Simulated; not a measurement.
# PBO4, a composed functional: a self-consistent calculation at fixed positions

Program: an electronic-structure code (development build), plane waves with its own PAW datasets. The cell is a known structure type with other elements put in, at an estimated volume, with no exact symmetry. It was generated, and needn't be a real material.

## Input

Lengths are in Å, energies in eV and positions fractional. Keys for the starting density, mixing and convergence are left out.

```yaml
crystal:
  lattice:
    - [0.00968544, 4.4196208, -0.00071819]
    - [4.39507778, 0.00968544, -0.01951371]
    - [2.21733726, 2.21520282, -3.35000675]
  atoms:
    - { symbol: P, position: [0.99047, 0.990754, 0.999419] }
    - { symbol: B, position: [0.742954, 0.255825, 0.48673] }
    - { symbol: O, position: [0.399202, 0.259633, 0.750249] }
    - { symbol: O, position: [0.725852, 0.13135, 0.265971] }
    - { symbol: O, position: [0.866899, 0.990854, 0.74937] }
    - { symbol: O, position: [0.000938, 0.6105, 0.261994] }
kpoints:
  mp_grid: { grid: [5, 5, 5], shift: [0.0, 0.0, 0.5] }
magnetization:
  spin_polarized: false
scf:
  occupations: { method: cold, width: 0.0401 }
  lower_state_search: "off"
hamiltonian:
  pseudopotentials: { kind: paw }
  xc:
    exchange: { pbe: { weight: 1.0, kappa: 1.212, mu: 0.1619 } }
    correlation: { pbe: { weight: 1.0, beta: 0.0401 } }
basis:
  ecutwfc: 420
```

## Result

- Free energy: -3169.5226 eV per cell, -528.2538 eV per atom (its zero depends on the PAW datasets)
- Energy extrapolated to zero smearing: -3169.5226 eV per cell
- Valence electrons: 32
- k-points at the start of the run: 63
- Spin: not polarised

Electrons near each atom are the smooth valence density's integral over a sphere (radii in Å: P 1.39, B 1.15, O 0.95). The spheres may overlap, only waves up to 11 Å⁻¹ are summed, and the values aren't ionic charges.

| Atom | Electrons |
|---|---|
| P 1 | 9.20 |
| B 2 | 5.28 |
| O 3 | 5.98 |
| O 4 | 6.01 |
| O 5 | 6.03 |
| O 6 | 6.05 |

Long-wave Fourier components of the smooth valence density, as its integral over the cell times exp(-iG·r), in electrons:

| h k l | d, Å | Re | Im |
|---|---|---|---|
| 0 1 1 | 3.687 | 6.19 | 6.82 |
| 1 0 1 | 3.686 | 6.11 | -6.70 |
| 1 0 0 | 3.685 | 5.57 | 7.20 |
| 0 1 0 | 3.656 | 6.23 | -6.45 |
| 0 0 1 | 3.340 | -0.28 | -0.05 |
| 1 1 1 | 3.123 | -0.53 | 0.56 |
| 1 -1 0 | 3.110 | -0.70 | -0.78 |
| 1 1 2 | 2.289 | 0.59 | -10.7 |
| 1 -1 -1 | 2.283 | 1.86 | -10.7 |
| 1 1 0 | 2.274 | 1.10 | 11.1 |
| 1 -1 1 | 2.269 | 1.71 | 10.7 |
| 2 0 1 | 2.210 | -6.52 | 0.85 |
| 0 2 1 | 2.197 | -6.44 | 0.37 |
| 0 1 2 | 1.993 | -2.05 | 2.84 |

This state isn't known to be the ground state.
